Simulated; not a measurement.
# Pd6Lu2B2, a composed functional: a self-consistent calculation at fixed positions

Program: an electronic-structure code (development build), plane waves with its own PAW datasets. The cell is strained, with displaced atoms. It was generated, and needn't be a real material.

## Input

Lengths are in Å, energies in eV and positions fractional. Keys for the starting density, mixing and convergence are left out.

```yaml
crystal:
  lattice:
    - [3.904255, 0.005731, -3.977826]
    - [0.010817, 4.020829, 0.005086]
    - [3.919301, 0.015903, 3.992872]
  atoms:
    - { symbol: Pd, position: [0.243832, 0.513595, 0.74531] }
    - { symbol: Pd, position: [0.756476, 0.510158, 0.253085] }
    - { symbol: Pd, position: [0.004849, 0.01217, 0.511829] }
    - { symbol: Pd, position: [0.503292, 0.979229, 0.003233] }
    - { symbol: Pd, position: [0.246574, 0.49201, 0.244745] }
    - { symbol: Pd, position: [0.74639, 0.493284, 0.773032] }
    - { symbol: Lu, position: [0.022526, 0.994251, 0.001626] }
    - { symbol: Lu, position: [0.499458, 0.996324, 0.501975] }
    - { symbol: B, position: [0.994162, 0.53319, 0.491842] }
    - { symbol: B, position: [0.500358, 0.506122, 0.003755] }
kpoints:
  mp_grid: { grid: [3, 5, 3], shift: [0.0, 0.0, 0.0] }
magnetization:
  spin_polarized: false
scf:
  occupations: { method: fermi_dirac }
  lower_state_search: "off"
hamiltonian:
  pseudopotentials: { kind: paw }
  xc: { exchange: r2scan, correlation: pbe }
basis:
  ecutwfc: 500
```

## Result

- Free energy: -71709.6553 eV per cell, -7170.9655 eV per atom (its zero depends on the PAW datasets)
- Energy extrapolated to zero smearing: -71709.5621 eV per cell
- Valence electrons: 164
- k-points at the start of the run: 23
- Spin: not polarised

Electrons near each atom are the smooth valence density's integral over a sphere (radii in Å: Pd 1.40, Lu 1.40, B 1.15). The spheres may overlap, only waves up to 11 Å⁻¹ are summed, and the values aren't ionic charges.

| Atom | Electrons |
|---|---|
| Pd 1 | 18.07 |
| Pd 2 | 18.13 |
| Pd 3 | 18.02 |
| Pd 4 | 18.05 |
| Pd 5 | 18.08 |
| Pd 6 | 18.02 |
| Lu 7 | 23.20 |
| Lu 8 | 23.11 |
| B 9 | 4.04 |
| B 10 | 4.11 |

Long-wave Fourier components of the smooth valence density, as its integral over the cell times exp(-iG·r), in electrons:

| h k l | d, Å | Re | Im |
|---|---|---|---|
| 0 0 1 | 5.594 | 2.08 | 0.57 |
| 1 0 0 | 5.573 | 1.02 | -3.23 |
| 0 1 0 | 4.021 | 7.71 | 3.23 |
| 1 0 -1 | 3.985 | 7.43 | -0.56 |
| 1 0 1 | 3.912 | 7.73 | -0.22 |
| 0 1 1 | 3.274 | -1.92 | 3.37 |
| 1 1 0 | 3.264 | -0.84 | -4.83 |
| 1 -1 0 | 3.257 | -1.22 | -0.84 |
| 0 1 -1 | 3.256 | -1.41 | 1.40 |
| 1 -1 -1 | 2.834 | 13.4 | -1.60 |
| 1 1 -1 | 2.827 | 13.6 | -6.92 |
| 1 1 1 | 2.811 | 13.5 | 0.94 |
| 0 0 2 | 2.797 | 13.7 | -0.54 |
| 1 -1 1 | 2.796 | 13.1 | -4.48 |

This state isn't known to be the ground state.
